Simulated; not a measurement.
# Co2C2O6, revPBE: a self-consistent calculation at fixed positions

Program: an electronic-structure code (development build), plane waves with its own PAW datasets. The cell is a known structure type with other elements put in, at an estimated volume. It was generated, and needn't be a real material.

## Input

Lengths are in Å, energies in eV and positions fractional. Keys for the starting density, mixing and convergence are left out.

```yaml
crystal:
  lattice:
    - [4.61787005, 0.0, 0.0]
    - [-2.30893553, 3.99919327, 0.0]
    - [-2.30893553, 1.33306143, 4.91824214]
  atoms:
    - { symbol: Co, position: [0.0, 0.0, 0.0] }
    - { symbol: Co, position: [0.5, 0.5, 0.5] }
    - { symbol: C, position: [0.25, 0.75, 0.75] }
    - { symbol: C, position: [0.75, 0.25, 0.25] }
    - { symbol: O, position: [0.9701, 0.4701, 0.75] }
    - { symbol: O, position: [0.5299, 0.75, 0.75] }
    - { symbol: O, position: [0.25, 0.0299, 0.75] }
    - { symbol: O, position: [0.0299, 0.5299, 0.25] }
    - { symbol: O, position: [0.4701, 0.25, 0.25] }
    - { symbol: O, position: [0.75, 0.9701, 0.25] }
kpoints:
  mp_grid: { grid: [5, 5, 4], shift: [0.5, 0.5, 0.0] }
magnetization:
  spin_polarized: false
scf:
  occupations: { method: fermi_dirac, width: 0.0181 }
  lower_state_search: "off"
hamiltonian:
  pseudopotentials: { kind: paw }
  xc: revpbe
basis:
  ecutwfc: 420
```

## Result

- Free energy: -14169.6968 eV per cell, -1416.9697 eV per atom (its zero depends on the PAW datasets)
- Energy extrapolated to zero smearing: -14169.6907 eV per cell
- Valence electrons: 78
- k-points at the start of the run: 33
- Spin: not polarised

Electrons near each atom are the smooth valence density's integral over a sphere (radii in Å: Co 1.39, C 1.06, O 0.95). The spheres may overlap, only waves up to 11 Å⁻¹ are summed, and the values aren't ionic charges.

| Atom | Electrons |
|---|---|
| Co 1 | 16.60 |
| Co 2 | 16.60 |
| C 3 | 5.88 |
| C 4 | 5.88 |
| O 5 | 5.96 |
| O 6 | 5.96 |
| O 7 | 5.96 |
| O 8 | 5.96 |
| O 9 | 5.96 |
| O 10 | 5.96 |

Long-wave Fourier components of the smooth valence density, as its integral over the cell times exp(-iG·r), in electrons:

| h k l | d, Å | Re | Im |
|---|---|---|---|
| 1 -1 0 | 3.516 | 16.1 | 0.00 |
| 1 0 -1 | 3.516 | 16.1 | 0.00 |
| 0 1 1 | 3.516 | 16.1 | 0.00 |
| 0 1 -1 | 2.711 | 32.4 | 0.00 |
| 1 0 1 | 2.711 | 32.4 | 0.00 |
| 1 -1 -2 | 2.711 | 32.4 | 0.00 |
| 0 0 2 | 2.459 | -3.58 | 0.00 |
| 2 -1 -1 | 2.309 | 14.9 | 0.00 |
| 1 1 0 | 2.309 | 14.9 | 0.00 |
| 1 -2 -1 | 2.309 | 14.9 | 0.00 |
| 2 -1 0 | 2.090 | -14.9 | 0.00 |
| 2 -1 -2 | 2.090 | 14.9 | 0.00 |
| 1 1 1 | 2.090 | 14.9 | 0.00 |
| 1 1 -1 | 2.090 | -14.9 | 0.00 |

This state isn't known to be the ground state.
